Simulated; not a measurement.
# Ni2O2, PBE: a self-consistent calculation at fixed positions

Program: an electronic-structure code (development build), plane waves with its own PAW datasets. The cell is a known structure type with other elements put in, at an estimated volume. It was generated, and needn't be a real material.

## Input

Lengths are in Å, energies in eV and positions fractional. Keys for the starting density, mixing and convergence are left out.

```yaml
crystal:
  lattice:
    - [4.13224119, 2.06612059, 2.06612059]
    - [2.06612059, 4.13224119, 2.06612059]
    - [2.06612059, 2.06612059, 4.13224119]
  atoms:
    - { symbol: Ni, position: [0.0, 0.0, 0.0], spin: 2.0 }
    - { symbol: Ni, position: [0.5, 0.5, 0.5], spin: -2.0 }
    - { symbol: O, position: [0.25, 0.25, 0.25] }
    - { symbol: O, position: [0.75, 0.75, 0.75] }
kpoints:
  mp_grid: { grid: [7, 7, 7], shift: [0.5, 0.5, 0.5] }
magnetization:
  spin_polarized: true
scf:
  occupations: { method: fermi_dirac, width: 0.0242 }
hamiltonian:
  pseudopotentials: { kind: paw }
  xc: pbe
basis:
  ecutwfc: 420
```

## Result

- Free energy: -12811.8378 eV per cell, -3202.9595 eV per atom (its zero depends on the PAW datasets)
- Energy extrapolated to zero smearing: -12811.8378 eV per cell
- Valence electrons: 48
- k-points at the start of the run: 44
- Spin: collinear
- Total spin moment of the cell: about 0.0 μB

Electrons near each atom are the smooth valence density's integral over a sphere (radii in Å: Ni 1.38, O 0.95). The spheres may overlap, only waves up to 11 Å⁻¹ are summed, and the values aren't ionic charges. The spin moments are the program's own, from other spheres that don't overlap.

| Atom | Electrons | Spin moment, μB |
|---|---|---|
| Ni 1 | 17.87 | 1.35 |
| Ni 2 | 17.87 | -1.35 |
| O 3 | 5.69 | 0.00 |
| O 4 | 5.69 | 0.00 |

Long-wave Fourier components of the smooth valence density, as its integral over the cell times exp(-iG·r), in electrons:

| h k l | d, Å | Re | Im |
|---|---|---|---|
| 0 1 1 | 2.386 | 16.5 | 0.00 |
| 1 0 1 | 2.386 | 16.5 | 0.00 |
| 1 1 0 | 2.386 | 16.5 | 0.00 |
| 2 2 2 | 2.386 | 16.5 | 0.00 |
| 1 1 2 | 2.066 | 27.8 | 0.00 |
| 1 2 1 | 2.066 | 27.8 | 0.00 |
| 2 1 1 | 2.066 | 27.8 | 0.00 |
| 0 1 -1 | 1.461 | 18.6 | 0.00 |
| 1 0 -1 | 1.461 | 18.6 | 0.00 |
| 1 -1 0 | 1.461 | 18.6 | 0.00 |
| 2 3 3 | 1.461 | 18.6 | 0.00 |
| 3 2 3 | 1.461 | 18.6 | 0.00 |
| 3 3 2 | 1.461 | 18.6 | 0.00 |
| 0 2 0 | 1.246 | 9.85 | 0.00 |

This state isn't known to be the ground state.
